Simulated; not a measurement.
# Pb3La, a composed functional: a self-consistent calculation at fixed positions

Program: an electronic-structure code (development build), plane waves with its own PAW datasets. The cell matches entry 1539054 of the Crystallography Open Database, at 0.979 times its volume per atom.

## Input

Lengths are in Å, energies in eV and positions fractional. Keys for the starting density, mixing and convergence are left out.

```yaml
crystal:
  lattice:
    - [4.86826378, 0.0, 0.0]
    - [0.0, 4.86826378, 0.0]
    - [0.0, 0.0, 4.86826378]
  atoms:
    - { symbol: Pb, position: [0.0, 0.5, 0.5] }
    - { symbol: Pb, position: [0.5, 0.0, 0.5] }
    - { symbol: Pb, position: [0.5, 0.5, 0.0] }
    - { symbol: La, position: [0.0, 0.0, 0.0] }
kpoints:
  mp_grid: { grid: [4, 4, 4], shift: [0.5, 0.5, 0.5] }
magnetization:
  spin_polarized: false
scf:
  occupations: { method: fermi_dirac }
  lower_state_search: "off"
hamiltonian:
  pseudopotentials: { kind: paw }
  xc: { exchange: rpbe, correlation: pbe }
basis:
  ecutwfc: 420
```

## Result

- Free energy: -42026.3590 eV per cell, -10506.5897 eV per atom (its zero depends on the PAW datasets)
- Energy extrapolated to zero smearing: -42026.3228 eV per cell
- Valence electrons: 53
- k-points at the start of the run: 4
- Spin: not polarised

Electrons near each atom are the smooth valence density's integral over a sphere (radii in Å: Pb 1.40, La 1.40). The spheres may overlap, only waves up to 11 Å⁻¹ are summed, and the values aren't ionic charges.

| Atom | Electrons |
|---|---|
| Pb 1 | 12.07 |
| Pb 2 | 12.07 |
| Pb 3 | 12.07 |
| La 4 | 8.25 |

Long-wave Fourier components of the smooth valence density, as its integral over the cell times exp(-iG·r), in electrons:

| h k l | d, Å | Re | Im |
|---|---|---|---|
| 0 0 1 | 4.868 | -3.57 | 0.00 |
| 0 1 0 | 4.868 | -3.57 | 0.00 |
| 1 0 0 | 4.868 | -3.57 | 0.00 |
| 0 1 1 | 3.442 | -3.68 | 0.00 |
| 0 1 -1 | 3.442 | -3.68 | 0.00 |
| 1 0 1 | 3.442 | -3.68 | 0.00 |
| 1 0 -1 | 3.442 | -3.68 | 0.00 |
| 1 1 0 | 3.442 | -3.68 | 0.00 |
| 1 -1 0 | 3.442 | -3.68 | 0.00 |
| 1 1 1 | 2.811 | 24.4 | 0.00 |
| 1 1 -1 | 2.811 | 24.4 | 0.00 |
| 1 -1 1 | 2.811 | 24.4 | 0.00 |
| 1 -1 -1 | 2.811 | 24.4 | 0.00 |
| 0 0 2 | 2.434 | 19.9 | 0.00 |

This state isn't known to be the ground state.
